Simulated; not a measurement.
# SiZr, a composed functional: a self-consistent calculation at fixed positions

Program: an electronic-structure code (development build), plane waves with its own PAW datasets. The cell is a known structure type with other elements put in, then strained and with its atoms displaced. It was generated, and needn't be a real material.

## Input

Lengths are in Å, energies in eV and positions fractional. Keys for the starting density, mixing and convergence are left out.

```yaml
crystal:
  lattice:
    - [0.005166, 2.604626, 2.586653]
    - [2.620264, -0.037981, 2.629799]
    - [2.577578, 2.605087, 0.004705]
  atoms:
    - { symbol: Si, position: [0.928142, 0.015085, 0.021105] }
    - { symbol: Zr, position: [0.58278, 0.531341, 0.347649] }
kpoints:
  mp_grid: { grid: [6, 6, 6], shift: [0.5, 0.0, 0.0] }
magnetization:
  spin_polarized: false
scf:
  occupations: { method: fermi_dirac }
  lower_state_search: "off"
hamiltonian:
  pseudopotentials: { kind: paw }
  xc: { exchange: r2scan, correlation: pbe }
basis:
  ecutwfc: 500
```

## Result

- Free energy: -4832.6846 eV per cell, -2416.3423 eV per atom (its zero depends on the PAW datasets)
- Energy extrapolated to zero smearing: -4832.6788 eV per cell
- Valence electrons: 16
- k-points at the start of the run: 108
- Spin: not polarised

Electrons near each atom are the smooth valence density's integral over a sphere (radii in Å: Si 1.40, Zr 1.40). The spheres may overlap, only waves up to 11 Å⁻¹ are summed, and the values aren't ionic charges.

| Atom | Electrons |
|---|---|
| Si 1 | 4.14 |
| Zr 2 | 10.48 |

Long-wave Fourier components of the smooth valence density, as its integral over the cell times exp(-iG·r), in electrons:

| h k l | d, Å | Re | Im |
|---|---|---|---|
| 0 1 0 | 3.060 | -4.74 | 1.08 |
| 1 1 1 | 3.001 | -4.64 | -1.16 |
| 0 0 1 | 2.994 | -2.24 | -5.07 |
| 1 0 0 | 2.993 | -4.10 | 3.50 |
| 1 0 1 | 2.623 | 5.27 | 2.36 |
| 1 1 0 | 2.605 | 4.32 | -2.90 |
| 0 1 1 | 2.596 | 4.19 | 3.14 |
| 0 1 -1 | 1.862 | 1.00 | -2.45 |
| 1 -1 0 | 1.858 | 2.45 | -0.89 |
| 1 2 1 | 1.856 | 2.43 | 0.09 |
| 2 1 1 | 1.835 | 2.40 | -0.77 |
| 1 1 2 | 1.832 | 0.85 | 2.40 |
| 1 0 -1 | 1.822 | 0.20 | -2.58 |
| 1 -1 1 | 1.595 | -1.67 | -1.17 |

This state isn't known to be the ground state.
